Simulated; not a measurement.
# Ru, r2SCAN: a self-consistent calculation at fixed positions

Program: an electronic-structure code (development build), plane waves with its own PAW datasets. The cell is a known structure type with other elements put in, then strained and with its atoms displaced. It was generated, and needn't be a real material.

## Input

Lengths are in Å, energies in eV and positions fractional. Keys for the starting density, mixing and convergence are left out.

```yaml
crystal:
  lattice:
    - [-0.016069, 1.899578, 1.914368]
    - [1.920129, -0.024274, 1.922573]
    - [1.923382, 1.911036, -0.027527]
  atoms:
    - { symbol: Ru, position: [0.976804, 0.050293, 0.942041] }
kpoints:
  mp_grid: { grid: [8, 8, 8], shift: [0.5, 0.5, 0.0] }
magnetization:
  spin_polarized: false
scf:
  occupations: { method: fermi_dirac }
  lower_state_search: "off"
hamiltonian:
  pseudopotentials: { kind: paw }
  xc: r2scan
basis:
  ecutwfc: 500
```

## Result

- Free energy: -5890.5457 eV per cell, -5890.5457 eV per atom (its zero depends on the PAW datasets)
- Energy extrapolated to zero smearing: -5890.5257 eV per cell
- Valence electrons: 16
- k-points at the start of the run: 256
- Spin: not polarised

Electrons near each atom are the smooth valence density's integral over a sphere (radii in Å: Ru 1.40). The spheres may overlap, only waves up to 11 Å⁻¹ are summed, and the values aren't ionic charges.

| Atom | Electrons |
|---|---|
| Ru 1 | 15.26 |

Long-wave Fourier components of the smooth valence density, as its integral over the cell times exp(-iG·r), in electrons:

| h k l | d, Å | Re | Im |
|---|---|---|---|
| 0 0 1 | 2.241 | 6.38 | 2.43 |
| 0 1 0 | 2.236 | 6.47 | -2.11 |
| 1 0 0 | 2.223 | 6.67 | 0.98 |
| 1 1 1 | 2.198 | 6.51 | 1.28 |
| 1 1 0 | 1.932 | 5.33 | -0.92 |
| 0 1 1 | 1.930 | 5.38 | 0.26 |
| 1 0 1 | 1.917 | 4.64 | 2.60 |
| 0 1 -1 | 1.374 | 1.86 | -1.50 |
| 1 0 -1 | 1.372 | 2.32 | -0.52 |
| 1 -1 0 | 1.365 | 2.10 | 1.04 |
| 1 2 1 | 1.358 | 2.28 | -0.28 |
| 1 1 2 | 1.355 | 1.94 | 1.21 |
| 2 1 1 | 1.348 | 2.11 | 0.75 |
| 1 1 -1 | 1.173 | 1.08 | -0.64 |

This state isn't known to be the ground state.
